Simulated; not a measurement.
# TlAlF4, PBEsol: a self-consistent calculation at fixed positions

Program: an electronic-structure code (development build), plane waves with its own PAW datasets. The cell is strained, with displaced atoms. It was generated, and needn't be a real material.

## Input

Lengths are in Å, energies in eV and positions fractional. Keys for the starting density, mixing and convergence are left out.

```yaml
crystal:
  lattice:
    - [3.673264, 0.019392, 0.008672]
    - [0.019392, 3.692927, -0.00179]
    - [0.015301, -0.003159, 6.473308]
  atoms:
    - { symbol: Tl, position: [0.055083, 0.944697, 0.99007] }
    - { symbol: Al, position: [0.47549, 0.467416, 0.46522] }
    - { symbol: F, position: [0.468625, 0.979219, 0.50043] }
    - { symbol: F, position: [0.974193, 0.493072, 0.489557] }
    - { symbol: F, position: [0.535694, 0.51423, 0.208415] }
    - { symbol: F, position: [0.522247, 0.510517, 0.805992] }
kpoints:
  mp_grid: { grid: [5, 5, 3], shift: [0.0, 0.0, 0.0] }
magnetization:
  spin_polarized: false
scf:
  occupations: { method: fermi_dirac }
  lower_state_search: "off"
hamiltonian:
  pseudopotentials: { kind: paw }
  xc: pbesol
basis:
  ecutwfc: 420
```

## Result

- Free energy: -15027.8392 eV per cell, -2504.6399 eV per atom (its zero depends on the PAW datasets)
- Energy extrapolated to zero smearing: -15027.8392 eV per cell
- Valence electrons: 44
- k-points at the start of the run: 38
- Spin: not polarised

Electrons near each atom are the smooth valence density's integral over a sphere (radii in Å: Tl 1.40, Al 1.40, F 0.96). The spheres may overlap, only waves up to 11 Å⁻¹ are summed, and the values aren't ionic charges.

| Atom | Electrons |
|---|---|
| Tl 1 | 11.10 |
| Al 2 | 4.12 |
| F 3 | 6.78 |
| F 4 | 6.78 |
| F 5 | 6.76 |
| F 6 | 6.64 |

Long-wave Fourier components of the smooth valence density, as its integral over the cell times exp(-iG·r), in electrons:

| h k l | d, Å | Re | Im |
|---|---|---|---|
| 0 0 1 | 6.473 | -0.13 | -0.29 |
| 0 1 0 | 3.693 | -4.97 | 4.10 |
| 1 0 0 | 3.673 | -4.73 | -0.92 |
| 0 0 2 | 3.237 | 9.84 | 2.74 |
| 0 1 -1 | 3.209 | 4.06 | 1.27 |
| 0 1 1 | 3.206 | 3.95 | 3.40 |
| 1 0 1 | 3.201 | 4.66 | -1.41 |
| 1 0 -1 | 3.188 | 3.28 | -1.85 |
| 1 1 0 | 2.618 | 6.10 | -5.19 |
| 1 -1 0 | 2.591 | 4.64 | -5.70 |
| 0 1 -2 | 2.435 | 13.0 | 2.41 |
| 1 0 2 | 2.434 | 12.9 | -3.00 |
| 0 1 2 | 2.433 | 12.6 | 0.71 |
| 1 1 1 | 2.429 | 16.7 | 2.33 |

This state isn't known to be the ground state.
